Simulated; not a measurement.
# ScK, LDA: a self-consistent calculation at fixed positions

Program: an electronic-structure code (development build), plane waves with its own PAW datasets. The cell is a known structure type with other elements put in, at an estimated volume, with no exact symmetry. It was generated, and needn't be a real material.

## Input

Lengths are in Å, energies in eV and positions fractional. Keys for the starting density, mixing and convergence are left out.

```yaml
crystal:
  lattice:
    - [-0.04633119, 3.06094652, 3.08877505]
    - [3.07238252, -0.06346705, 3.10591091]
    - [2.97116178, 2.97686165, 0.03775369]
  atoms:
    - { symbol: Sc, position: [0.993331, 0.001102, 0.026519] }
    - { symbol: K, position: [0.49026, 0.496338, 0.512018] }
kpoints:
  mp_grid: { grid: [5, 5, 5], shift: [0.0, 0.0, 0.0] }
magnetization:
  spin_polarized: false
scf:
  occupations: { method: fermi_dirac }
  lower_state_search: "off"
hamiltonian:
  pseudopotentials: { kind: paw }
  xc: lda
basis:
  ecutwfc: 420
```

## Result

- Free energy: -3582.4943 eV per cell, -1791.2472 eV per atom (its zero depends on the PAW datasets)
- Energy extrapolated to zero smearing: -3582.4677 eV per cell
- Valence electrons: 20
- k-points at the start of the run: 63
- Spin: not polarised

Electrons near each atom are the smooth valence density's integral over a sphere (radii in Å: Sc 1.40, K 1.40). The spheres may overlap, only waves up to 11 Å⁻¹ are summed, and the values aren't ionic charges.

| Atom | Electrons |
|---|---|
| Sc 1 | 9.41 |
| K 2 | 8.03 |

Long-wave Fourier components of the smooth valence density, as its integral over the cell times exp(-iG·r), in electrons:

| h k l | d, Å | Re | Im |
|---|---|---|---|
| 0 1 0 | 3.601 | 1.42 | -0.18 |
| 1 0 0 | 3.574 | 1.41 | -0.05 |
| 1 1 1 | 3.501 | 1.32 | -0.97 |
| 0 0 1 | 3.444 | 1.28 | -0.73 |
| 1 1 0 | 3.078 | 11.4 | 0.64 |
| 1 0 1 | 3.048 | 11.2 | -0.86 |
| 0 1 1 | 3.042 | 11.2 | -1.35 |
| 1 -1 0 | 2.207 | 8.22 | 0.36 |
| 1 2 1 | 2.183 | 8.07 | -0.53 |
| 2 1 1 | 2.174 | 8.05 | -0.17 |
| 0 1 -1 | 2.158 | 7.92 | 1.06 |
| 1 0 -1 | 2.144 | 7.80 | 1.40 |
| 1 1 2 | 2.103 | 7.51 | -1.52 |
| 0 2 1 | 1.870 | 1.12 | -0.60 |

This state isn't known to be the ground state.
